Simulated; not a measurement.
# Ca4Ga4Sn4, r2SCAN: a self-consistent calculation at fixed positions

Program: an electronic-structure code (development build), plane waves with its own PAW datasets. The cell is a known structure type with other elements put in, at an estimated volume. It was generated, and needn't be a real material.

## Input

Lengths are in Å, energies in eV and positions fractional. Keys for the starting density, mixing and convergence are left out.

```yaml
crystal:
  lattice:
    - [4.396169, 0.0, 0.0]
    - [-2.198085, 3.807197, 0.0]
    - [0.0, 0.0, 18.01649]
  atoms:
    - { symbol: Ca, position: [0.0, 0.0, 0.25] }
    - { symbol: Ca, position: [0.0, 0.0, 0.75] }
    - { symbol: Ga, position: [0.3333, 0.6667, 0.1467] }
    - { symbol: Ga, position: [0.6666, 0.3333, 0.6467] }
    - { symbol: Ga, position: [0.3333, 0.6667, 0.3533] }
    - { symbol: Ga, position: [0.6667, 0.3334, 0.8533] }
    - { symbol: Sn, position: [0.3333, 0.6667, 0.6145] }
    - { symbol: Sn, position: [0.6666, 0.3333, 0.1145] }
    - { symbol: Sn, position: [0.3333, 0.6667, 0.8855] }
    - { symbol: Sn, position: [0.6667, 0.3334, 0.3855] }
    - { symbol: Ca, position: [0.0, 0.0, 0.0] }
    - { symbol: Ca, position: [0.0, 0.0, 0.5] }
kpoints:
  mp_grid: { grid: [5, 5, 1], shift: [0.0, 0.0, 0.0] }
magnetization:
  spin_polarized: false
scf:
  occupations: { method: fermi_dirac }
  lower_state_search: "off"
hamiltonian:
  pseudopotentials: { kind: paw }
  xc: r2scan
basis:
  ecutwfc: 500
```

## Result

- Free energy: -46608.6313 eV per cell, -3884.0526 eV per atom (its zero depends on the PAW datasets)
- Energy extrapolated to zero smearing: -46608.5476 eV per cell
- Valence electrons: 148
- k-points at the start of the run: 9
- Spin: not polarised

Electrons near each atom are the smooth valence density's integral over a sphere (radii in Å: Ca 1.40, Ga 1.40, Sn 1.40). The spheres may overlap, only waves up to 11 Å⁻¹ are summed, and the values aren't ionic charges.

| Atom | Electrons |
|---|---|
| Ca 1 | 8.45 |
| Ca 2 | 8.45 |
| Ga 3 | 12.17 |
| Ga 4 | 12.17 |
| Ga 5 | 12.17 |
| Ga 6 | 12.17 |
| Sn 7 | 12.50 |
| Sn 8 | 12.50 |
| Sn 9 | 12.50 |
| Sn 10 | 12.50 |
| Ca 11 | 8.39 |
| Ca 12 | 8.39 |

Long-wave Fourier components of the smooth valence density, as its integral over the cell times exp(-iG·r), in electrons:

| h k l | d, Å | Re | Im |
|---|---|---|---|
| 0 0 2 | 9.008 | -6.51 | 0.00 |
| 0 0 4 | 4.504 | -49.0 | 0.00 |
| 0 1 0 | 3.807 | -13.7 | 0.01 |
| 1 0 0 | 3.807 | -13.7 | -0.01 |
| 1 -1 0 | 3.807 | -13.8 | -0.01 |
| 0 1 1 | 3.725 | 5.96 | 0.00 |
| 0 1 -1 | 3.725 | -5.96 | 0.00 |
| 1 0 1 | 3.725 | -5.96 | 0.00 |
| 1 0 -1 | 3.725 | 5.96 | 0.00 |
| 1 -1 1 | 3.725 | 5.96 | 0.00 |
| 1 -1 -1 | 3.725 | -5.96 | 0.00 |
| 0 1 2 | 3.507 | 2.84 | -0.01 |
| 0 1 -2 | 3.507 | 2.85 | 0.01 |
| 1 0 2 | 3.507 | 2.84 | 0.01 |

This state isn't known to be the ground state.
